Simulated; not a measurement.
# O4Na2Mn2, r2SCAN with spin-orbit coupling: a self-consistent calculation at fixed positions

Program: an electronic-structure code (development build), plane waves with its own PAW datasets. The cell is strained, with displaced atoms. It was generated, and needn't be a real material.

## Input

Lengths are in Å, energies in eV and positions fractional. Keys for the starting density, mixing and convergence are left out.

```yaml
crystal:
  lattice:
    - [2.852, 0.005997, 0.009663]
    - [0.013295, 6.44594, 0.016167]
    - [0.016173, 0.012206, 4.844491]
  atoms:
    - { symbol: O, position: [0.246043, 0.176753, 0.749656] }
    - { symbol: O, position: [0.744476, 0.855124, 0.278522] }
    - { symbol: Na, position: [0.257632, 0.118283, 0.22967] }
    - { symbol: Na, position: [0.669843, 0.86677, 0.749859] }
    - { symbol: O, position: [0.230343, 0.582496, 0.76302] }
    - { symbol: O, position: [0.746983, 0.419376, 0.254022] }
    - { symbol: Mn, position: [0.24483, 0.625051, 0.275787], spin: 4.5, spin_axis: [0.00334, 0.00252, 0.99999] }
    - { symbol: Mn, position: [0.747433, 0.379948, 0.709844], spin: -4.5, spin_axis: [0.00334, 0.00252, 0.99999] }
kpoints:
  mp_grid: { grid: [6, 3, 4], shift: [0.5, 0.5, 0.0] }
magnetization:
  noncollinear: true
  spin_orbit: true
scf:
  occupations: { method: fermi_dirac }
hamiltonian:
  pseudopotentials: { kind: paw_fr }
  xc: r2scan
basis:
  ecutwfc: 500
```

## Result

- Free energy: -13062.4558 eV per cell, -1632.8070 eV per atom (its zero depends on the PAW datasets)
- Energy extrapolated to zero smearing: -13062.4546 eV per cell
- Valence electrons: 72
- k-points at the start of the run: 72
- Spin: spinor wavefunctions
- Total spin moment of the cell: about (0.0, 0.0, 0.0) μB

Electrons near each atom are the smooth valence density's integral over a sphere (radii in Å: O 0.95, Na 1.40, Mn 1.40). The spheres may overlap, only waves up to 11 Å⁻¹ are summed, and the values aren't ionic charges. The spin moments are the program's own, under a smooth weight round each atom that overlaps its neighbours', so an atom can show some of a neighbour's spin and they needn't add up to the total.

| Atom | Electrons | Spin moment (x, y, z), μB |
|---|---|---|
| O 1 | 5.71 | 0.00, 0.00, -0.35 |
| O 2 | 5.67 | 0.00, 0.00, 0.20 |
| Na 3 | 8.55 | 0.00, 0.00, -0.01 |
| Na 4 | 8.52 | 0.00, 0.00, 0.00 |
| O 5 | 5.74 | 0.00, 0.00, -0.20 |
| O 6 | 5.72 | 0.00, 0.00, 0.17 |
| Mn 7 | 14.63 | 0.01, 0.01, 3.50 |
| Mn 8 | 14.94 | -0.01, -0.01, -3.45 |

Long-wave Fourier components of the smooth valence density, as the integral over the cell of the density times exp(-iG·r), in electrons:

| h k l | d, Å | Re | Im |
|---|---|---|---|
| 0 1 0 | 6.446 | -11.7 | 0.29 |
| 0 0 1 | 4.844 | -4.88 | -0.08 |
| 0 1 1 | 3.882 | 12.4 | -1.79 |
| 0 1 -1 | 3.863 | -5.80 | 0.91 |
| 0 2 0 | 3.223 | 1.38 | 0.72 |
| 1 0 0 | 2.852 | -2.90 | -0.79 |
| 0 2 1 | 2.689 | -16.6 | -4.99 |
| 0 2 -1 | 2.677 | 17.0 | -0.52 |
| 1 1 0 | 2.612 | -1.01 | -2.15 |
| 1 -1 0 | 2.604 | -4.54 | 1.14 |
| 1 0 1 | 2.465 | -13.5 | -4.98 |
| 1 0 -1 | 2.450 | 13.6 | -0.36 |
| 0 0 2 | 2.422 | -42.9 | -0.88 |
| 1 1 1 | 2.307 | 1.58 | -2.35 |

This state isn't known to be the ground state.
